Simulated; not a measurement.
# SeS3Y6Au2, a composed functional: a self-consistent calculation at fixed positions

Program: an electronic-structure code (development build), plane waves with its own PAW datasets. The cell is a crystal's, with a point defect. It was generated, and needn't be a real material.

## Input

Lengths are in Å, energies in eV and positions fractional. Keys for the starting density, mixing and convergence are left out.

```yaml
crystal:
  lattice:
    - [4.113184, 2.340227, 5.814399]
    - [-3.969862, 2.067974, 5.823907]
    - [-0.164117, -4.616912, 5.901798]
  atoms:
    - { symbol: Se, position: [0.125373, 0.156699, 0.16197] }
    - { symbol: S, position: [0.379603, 0.369152, 0.354736] }
    - { symbol: S, position: [0.842505, 0.846744, 0.913041] }
    - { symbol: S, position: [0.640684, 0.662734, 0.64598] }
    - { symbol: "Y", position: [0.963983, 0.530776, 0.247691] }
    - { symbol: "Y", position: [0.250394, 0.955862, 0.531882] }
    - { symbol: "Y", position: [0.527785, 0.251748, 0.005252] }
    - { symbol: "Y", position: [0.07528, 0.443873, 0.748654] }
    - { symbol: "Y", position: [0.770145, 0.030283, 0.444077] }
    - { symbol: "Y", position: [0.474148, 0.772316, 0.02436] }
    - { symbol: Au, position: [0.018115, 0.986996, 0.021279] }
    - { symbol: Au, position: [0.526164, 0.494816, 0.531066] }
kpoints:
  mp_grid: { grid: [3, 3, 3], shift: [0.5, 0.5, 0.5] }
magnetization:
  spin_polarized: false
scf:
  occupations: { method: fermi_dirac }
  lower_state_search: "off"
hamiltonian:
  pseudopotentials: { kind: paw }
  xc: { exchange: r2scan, correlation: pbe }
total_charge: 2
basis:
  ecutwfc: 500
```

## Result

- Free energy: -57706.8120 eV per cell, -4808.9010 eV per atom (its zero depends on the PAW datasets)
- Energy extrapolated to zero smearing: -57706.6447 eV per cell
- Valence electrons: 136
- k-points at the start of the run: 14
- Spin: not polarised

Electrons near each atom are the smooth valence density's integral over a sphere (radii in Å: Se 1.40, S 1.32, Y 1.40, Au 1.40). The spheres may overlap, only waves up to 11 Å⁻¹ are summed, and the values aren't ionic charges.

| Atom | Electrons |
|---|---|
| Se 1 | 15.30 |
| S 2 | 5.29 |
| S 3 | 5.35 |
| S 4 | 5.41 |
| Y 5 | 8.71 |
| Y 6 | 8.64 |
| Y 7 | 8.66 |
| Y 8 | 8.61 |
| Y 9 | 8.68 |
| Y 10 | 8.65 |
| Au 11 | 17.92 |
| Au 12 | 17.87 |

Long-wave Fourier components of the smooth valence density, as its integral over the cell times exp(-iG·r), in electrons:

| h k l | d, Å | Re | Im |
|---|---|---|---|
| 1 0 0 | 6.596 | 6.46 | -6.92 |
| 0 0 1 | 6.398 | 6.63 | -11.7 |
| 0 1 0 | 6.271 | 6.21 | -7.22 |
| 1 1 1 | 5.845 | -9.15 | -0.90 |
| 0 1 1 | 5.582 | 14.4 | -13.2 |
| 1 0 1 | 5.373 | 19.2 | -17.6 |
| 1 1 0 | 5.316 | 16.3 | -11.2 |
| 1 0 -1 | 4.076 | 30.0 | 5.01 |
| 1 -1 0 | 4.034 | 35.9 | -0.46 |
| 0 1 -1 | 3.845 | 35.4 | 7.50 |
| 1 1 2 | 3.727 | 15.2 | -2.53 |
| 2 1 1 | 3.716 | 9.36 | -3.68 |
| 1 2 1 | 3.657 | 14.4 | -0.91 |
| 1 -1 -1 | 3.516 | 5.79 | 6.76 |

This state isn't known to be the ground state.
